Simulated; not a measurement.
# Hg3Y, PBE: a self-consistent calculation at fixed positions

Program: an electronic-structure code (development build), plane waves with its own PAW datasets. The cell is a known structure type with other elements put in, at an estimated volume. It was generated, and needn't be a real material.

## Input

Lengths are in Å, energies in eV and positions fractional. Keys for the starting density, mixing and convergence are left out.

```yaml
crystal:
  lattice:
    - [4.579037, 0.0, 0.0]
    - [0.0, 4.579037, 0.0]
    - [0.0, 0.0, 4.579037]
  atoms:
    - { symbol: Hg, position: [0.0, 0.5, 0.5] }
    - { symbol: Hg, position: [0.5, 0.0, 0.5] }
    - { symbol: Hg, position: [0.5, 0.5, 0.0] }
    - { symbol: "Y", position: [0.0, 0.0, 0.0] }
kpoints:
  mp_grid: { grid: [4, 4, 4], shift: [0.5, 0.5, 0.5] }
magnetization:
  spin_polarized: false
scf:
  occupations: { method: methfessel_paxton, width: 0.1608 }
  lower_state_search: "off"
hamiltonian:
  pseudopotentials: { kind: paw }
  xc: pbe
basis:
  ecutwfc: 420
```

## Result

- Free energy: -45290.4998 eV per cell, -11322.6250 eV per atom (its zero depends on the PAW datasets)
- Energy extrapolated to zero smearing: -45290.4965 eV per cell
- Valence electrons: 71
- k-points at the start of the run: 4
- Spin: not polarised

Electrons near each atom are the smooth valence density's integral over a sphere (radii in Å: Hg 1.40, Y 1.40). The spheres may overlap, only waves up to 11 Å⁻¹ are summed, and the values aren't ionic charges.

| Atom | Electrons |
|---|---|
| Hg 1 | 18.60 |
| Hg 2 | 18.60 |
| Hg 3 | 18.60 |
| Y 4 | 8.78 |

Long-wave Fourier components of the smooth valence density, as the integral over the cell of the density times exp(-iG·r), in electrons:

| h k l | d, Å | Re | Im |
|---|---|---|---|
| 0 0 1 | 4.579 | -8.57 | 0.00 |
| 0 1 0 | 4.579 | -8.57 | 0.00 |
| 1 0 0 | 4.579 | -8.57 | 0.00 |
| 0 1 1 | 3.238 | -7.67 | 0.00 |
| 0 1 -1 | 3.238 | -7.67 | 0.00 |
| 1 0 1 | 3.238 | -7.67 | 0.00 |
| 1 0 -1 | 3.238 | -7.67 | 0.00 |
| 1 1 0 | 3.238 | -7.67 | 0.00 |
| 1 -1 0 | 3.238 | -7.67 | 0.00 |
| 1 1 1 | 2.644 | 37.7 | 0.00 |
| 1 1 -1 | 2.644 | 37.7 | 0.00 |
| 1 -1 1 | 2.644 | 37.7 | 0.00 |
| 1 -1 -1 | 2.644 | 37.7 | 0.00 |
| 0 0 2 | 2.289 | 31.8 | 0.00 |

This state isn't known to be the ground state.
